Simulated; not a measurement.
# AuBe2, a composed functional: a self-consistent calculation at fixed positions

Program: an electronic-structure code (development build), plane waves with its own PAW datasets. The cell is a known structure type with other elements put in, at an estimated volume. It was generated, and needn't be a real material.

## Input

Lengths are in Å, energies in eV and positions fractional. Keys for the starting density, mixing and convergence are left out.

```yaml
crystal:
  lattice:
    - [0.0, 2.569839, 2.569839]
    - [2.569839, 0.0, 2.569839]
    - [2.569839, 2.569839, 0.0]
  atoms:
    - { symbol: Au, position: [0.0, 0.0, 0.0] }
    - { symbol: Be, position: [0.25, 0.25, 0.25] }
    - { symbol: Be, position: [0.75, 0.75, 0.75] }
kpoints:
  mp_grid: { grid: [4, 4, 4], shift: [0, 0, 0] }
magnetization:
  spin_polarized: false
scf:
  occupations: { method: fermi_dirac }
hamiltonian:
  pseudopotentials: { kind: paw }
  xc:
    exchange: pbe
    correlation: pbe
    exx: [{ coeff: 0.376, omega: 1.037 }, { coeff: 0.084 }]
basis:
  ecutwfc: 420
```

## Result

The hybrid ran on the mesh above. Its free energy and density were then corrected to a 6×6×6 mesh, by adding the change that a PBE run showed between the two meshes.

- Free energy: -13336.9703 eV per cell, -4445.6568 eV per atom (its zero depends on the PAW datasets)
- Valence electrons: 23
- k-points at the start of the run: 8
- Spin: not polarised

Electrons near each atom are the smooth valence density's integral over a sphere (radii in Å: Au 1.40, Be 1.31). The spheres may overlap, only waves up to 11 Å⁻¹ are summed, and the values aren't ionic charges.

| Atom | Electrons |
|---|---|
| Au 1 | 18.51 |
| Be 2 | 2.62 |
| Be 3 | 2.62 |

Long-wave Fourier components of the smooth valence density, as its integral over the cell times exp(-iG·r), in electrons:

| h k l | d, Å | Re | Im |
|---|---|---|---|
| 0 0 1 | 2.967 | 11.5 | 0.00 |
| 0 1 0 | 2.967 | 11.5 | 0.00 |
| 1 0 0 | 2.967 | 11.5 | 0.00 |
| 1 1 1 | 2.967 | 11.5 | 0.00 |
| 0 1 1 | 2.570 | 9.31 | 0.00 |
| 1 0 1 | 2.570 | 9.31 | 0.00 |
| 1 1 0 | 2.570 | 9.31 | 0.00 |
| 0 1 -1 | 1.817 | 5.81 | 0.00 |
| 1 0 -1 | 1.817 | 5.81 | 0.00 |
| 1 1 2 | 1.817 | 5.81 | 0.00 |
| 1 2 1 | 1.817 | 5.81 | 0.00 |
| 1 -1 0 | 1.817 | 5.81 | 0.00 |
| 2 1 1 | 1.817 | 5.81 | 0.00 |
| 0 1 2 | 1.550 | 4.03 | 0.00 |

This state isn't known to be the ground state.
